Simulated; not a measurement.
# Si2Te2Zr2B, HSE06: a self-consistent calculation at fixed positions

Program: an electronic-structure code (development build), plane waves with its own PAW datasets. The cell is a crystal's, with a point defect. It was generated, and needn't be a real material.

## Input

Lengths are in Å, energies in eV and positions fractional. Keys for the starting density, mixing and convergence are left out.

```yaml
crystal:
  lattice:
    - [3.825389, -0.033225, 0.029316]
    - [-0.033225, 3.723634, 0.015751]
    - [0.067485, 0.036258, 8.509856]
  atoms:
    - { symbol: Si, position: [0.998059, 0.993953, 0.998309] }
    - { symbol: Si, position: [0.492837, 0.514161, 0.000273] }
    - { symbol: Te, position: [0.006505, 0.504794, 0.634374] }
    - { symbol: Te, position: [0.505892, 0.993907, 0.361859] }
    - { symbol: Zr, position: [0.006614, 0.493056, 0.224206] }
    - { symbol: Zr, position: [0.500131, 0.000374, 0.769874] }
    - { symbol: B, position: [0.452375, 0.04599, 0.064932] }
kpoints:
  mp_grid: { grid: [3, 3, 1], shift: [0, 0, 0] }
magnetization:
  spin_polarized: false
scf:
  occupations: { method: fermi_dirac }
hamiltonian:
  pseudopotentials: { kind: paw }
  xc: hse06
basis:
  ecutwfc: 420
```

## Result

The hybrid ran on the mesh above. Its free energy and density were then corrected to a 5×5×2 mesh, by adding the change that a PBE run showed between the two meshes.

- Free energy: -23770.8889 eV per cell, -3395.8413 eV per atom (its zero depends on the PAW datasets)
- Valence electrons: 67
- k-points at the start of the run: 5
- Spin: not polarised

Electrons near each atom are the smooth valence density's integral over a sphere (radii in Å: Si 1.40, Te 1.40, Zr 1.40, B 1.15). The spheres may overlap, only waves up to 11 Å⁻¹ are summed, and the values aren't ionic charges.

| Atom | Electrons |
|---|---|
| Si 1 | 4.11 |
| Si 2 | 4.19 |
| Te 3 | 14.28 |
| Te 4 | 14.30 |
| Zr 5 | 10.22 |
| Zr 6 | 10.18 |
| B 7 | 3.41 |

Long-wave Fourier components of the smooth valence density, as its integral over the cell times exp(-iG·r), in electrons:

| h k l | d, Å | Re | Im |
|---|---|---|---|
| 0 0 1 | 8.509 | -6.91 | -1.19 |
| 0 0 2 | 4.254 | -13.2 | -2.10 |
| 1 0 0 | 3.825 | -1.75 | -0.99 |
| 0 1 0 | 3.723 | 1.72 | 0.11 |
| 1 0 1 | 3.509 | -1.33 | 2.40 |
| 1 0 -1 | 3.468 | -1.55 | -3.53 |
| 0 1 1 | 3.422 | 1.01 | -3.73 |
| 0 1 -1 | 3.400 | 1.83 | 2.20 |
| 1 0 2 | 2.867 | -1.42 | -20.3 |
| 0 0 3 | 2.836 | 12.6 | -0.99 |
| 1 0 -2 | 2.822 | 0.73 | 19.8 |
| 0 1 2 | 2.814 | -0.10 | 19.9 |
| 0 1 -2 | 2.790 | 0.75 | -19.7 |
| 1 -1 0 | 2.692 | -26.6 | 0.53 |

This state isn't known to be the ground state.
